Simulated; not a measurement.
# La3Sn7Co2, a composed functional: a self-consistent calculation at fixed positions

Program: an electronic-structure code (development build), plane waves with its own PAW datasets. The cell is a slab in vacuum. It was generated, and needn't be a real material.

## Input

Lengths are in Å, energies in eV and positions fractional. Keys for the starting density, mixing and convergence are left out.

```yaml
crystal:
  lattice:
    - [4.79278, 0.0, 0.0]
    - [-0.748965, -15.628531, 0.0]
    - [0.0, 0.0, 20.71490162]
  atoms:
    - { symbol: La, position: [0.960861, 0.643054, 0.44179187] }
    - { symbol: La, position: [0.997736, 0.387536, 0.41033263] }
    - { symbol: Sn, position: [0.465042, 0.951324, 0.58966737] }
    - { symbol: Sn, position: [0.566591, 0.229499, 0.46819934] }
    - { symbol: La, position: [0.520456, 0.024108, 0.42709708] }
    - { symbol: Sn, position: [0.035089, 0.109693, 0.53168455] }
    - { symbol: Sn, position: [0.526229, 0.509692, 0.50014086] }
    - { symbol: Sn, position: [0.484322, 0.666646, 0.56329883] }
    - { symbol: Sn, position: [0.021703, 0.321935, 0.57489473] }
    - { symbol: Sn, position: [0.007326, 0.895531, 0.47631568] }
    - { symbol: Co, position: [0.516127, 0.364053, 0.55103591] }
    - { symbol: Co, position: [0.474748, 0.807575, 0.49932804] }
kpoints:
  mp_grid: { grid: [4, 2, 1], shift: [0.5, 0.0, 0.0] }
magnetization:
  spin_polarized: false
scf:
  occupations: { method: fermi_dirac, width: 0.0136 }
  lower_state_search: "off"
hamiltonian:
  pseudopotentials: { kind: paw }
  xc: { exchange: b88, correlation: vwn5 }
efield:
  axis: 3
  dipole_correction: true
  amplitude: 0.057
basis:
  ecutwfc: 420
```

## Result

- Free energy: -72056.8771 eV per cell, -6004.7398 eV per atom (its zero depends on the PAW datasets)
- Energy extrapolated to zero smearing: -72056.8689 eV per cell
- Valence electrons: 165
- k-points at the start of the run: 4
- Spin: not polarised

Electrons near each atom are the smooth valence density's integral over a sphere (radii in Å: La 1.40, Sn 1.40, Co 1.39). The spheres may overlap, only waves up to 11 Å⁻¹ are summed, and the values aren't ionic charges.

| Atom | Electrons |
|---|---|
| La 1 | 8.17 |
| La 2 | 8.15 |
| Sn 3 | 12.05 |
| Sn 4 | 12.22 |
| La 5 | 8.21 |
| Sn 6 | 12.12 |
| Sn 7 | 12.37 |
| Sn 8 | 12.24 |
| Sn 9 | 12.23 |
| Sn 10 | 12.23 |
| Co 11 | 16.53 |
| Co 12 | 16.28 |

Long-wave Fourier components of the smooth valence density, as its integral over the cell times exp(-iG·r), in electrons:

| h k l | d, Å | Re | Im |
|---|---|---|---|
| 0 0 1 | 20.715 | -153 | 8.07 |
| 0 1 0 | 15.629 | 0.47 | -6.52 |
| 0 1 1 | 12.476 | 1.29 | 5.17 |
| 0 1 -1 | 12.476 | -2.21 | 4.85 |
| 0 0 2 | 10.357 | 121 | -14.7 |
| 0 1 2 | 8.634 | -3.67 | 0.39 |
| 0 1 -2 | 8.634 | 4.63 | -2.40 |
| 0 2 0 | 7.814 | -4.08 | 25.5 |
| 0 2 1 | 7.311 | 0.12 | -25.3 |
| 0 2 -1 | 7.311 | 10.1 | -20.4 |
| 0 0 3 | 6.905 | -79.5 | 18.3 |
| 0 1 3 | 6.316 | 6.44 | -9.23 |
| 0 1 -3 | 6.316 | -7.97 | 0.87 |
| 0 2 2 | 6.238 | 1.20 | 20.5 |

This state isn't known to be the ground state.
